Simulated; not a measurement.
# SeY, LDA with spin-orbit coupling: a self-consistent calculation at fixed positions

Program: an electronic-structure code (development build), plane waves with its own PAW datasets. The cell matches entry 1527462 of the Crystallography Open Database, at 1.009 times its volume per atom.

## Input

Lengths are in Å, energies in eV and positions fractional. Keys for the starting density, mixing and convergence are left out.

```yaml
crystal:
  lattice:
    - [0.0, 2.883483, 2.883483]
    - [2.883483, 0.0, 2.883483]
    - [2.883483, 2.883483, 0.0]
  atoms:
    - { symbol: Se, position: [0.5, 0.5, 0.5] }
    - { symbol: "Y", position: [0.0, 0.0, 0.0] }
kpoints:
  mp_grid: { grid: [5, 5, 5], shift: [0.0, 0.0, 0.0] }
magnetization:
  noncollinear: true
  spin_orbit: true
scf:
  occupations: { method: fermi_dirac }
hamiltonian:
  pseudopotentials: { kind: paw_fr }
  xc: lda
basis:
  ecutwfc: 420
```

## Result

- Free energy: -9133.4903 eV per cell, -4566.7451 eV per atom (its zero depends on the PAW datasets)
- Energy extrapolated to zero smearing: -9133.4715 eV per cell
- Valence electrons: 27
- k-points at the start of the run: 10
- Spin: spinor wavefunctions, with every site's spin moment under 0.01 μB

Electrons near each atom are the smooth valence density's integral over a sphere (radii in Å: Se 1.40, Y 1.40). The spheres may overlap, only waves up to 11 Å⁻¹ are summed, and the values aren't ionic charges.

| Atom | Electrons |
|---|---|
| Se 1 | 15.19 |
| Y 2 | 8.89 |

Long-wave Fourier components of the smooth valence density, as its integral over the cell times exp(-iG·r), in electrons:

| h k l | d, Å | Re | Im |
|---|---|---|---|
| 0 0 1 | 3.330 | -5.77 | 0.00 |
| 0 1 0 | 3.330 | -5.77 | 0.00 |
| 1 0 0 | 3.330 | -5.77 | 0.00 |
| 1 1 1 | 3.330 | -5.77 | 0.00 |
| 0 1 1 | 2.884 | 15.6 | 0.00 |
| 1 0 1 | 2.884 | 15.6 | 0.00 |
| 1 1 0 | 2.884 | 15.6 | 0.00 |
| 0 1 -1 | 2.039 | 10.9 | 0.00 |
| 1 0 -1 | 2.039 | 10.9 | 0.00 |
| 1 1 2 | 2.039 | 10.9 | 0.00 |
| 1 2 1 | 2.039 | 10.9 | 0.00 |
| 1 -1 0 | 2.039 | 10.9 | 0.00 |
| 2 1 1 | 2.039 | 10.9 | 0.00 |
| 1 1 -1 | 1.739 | -4.62 | 0.00 |

This state isn't known to be the ground state.
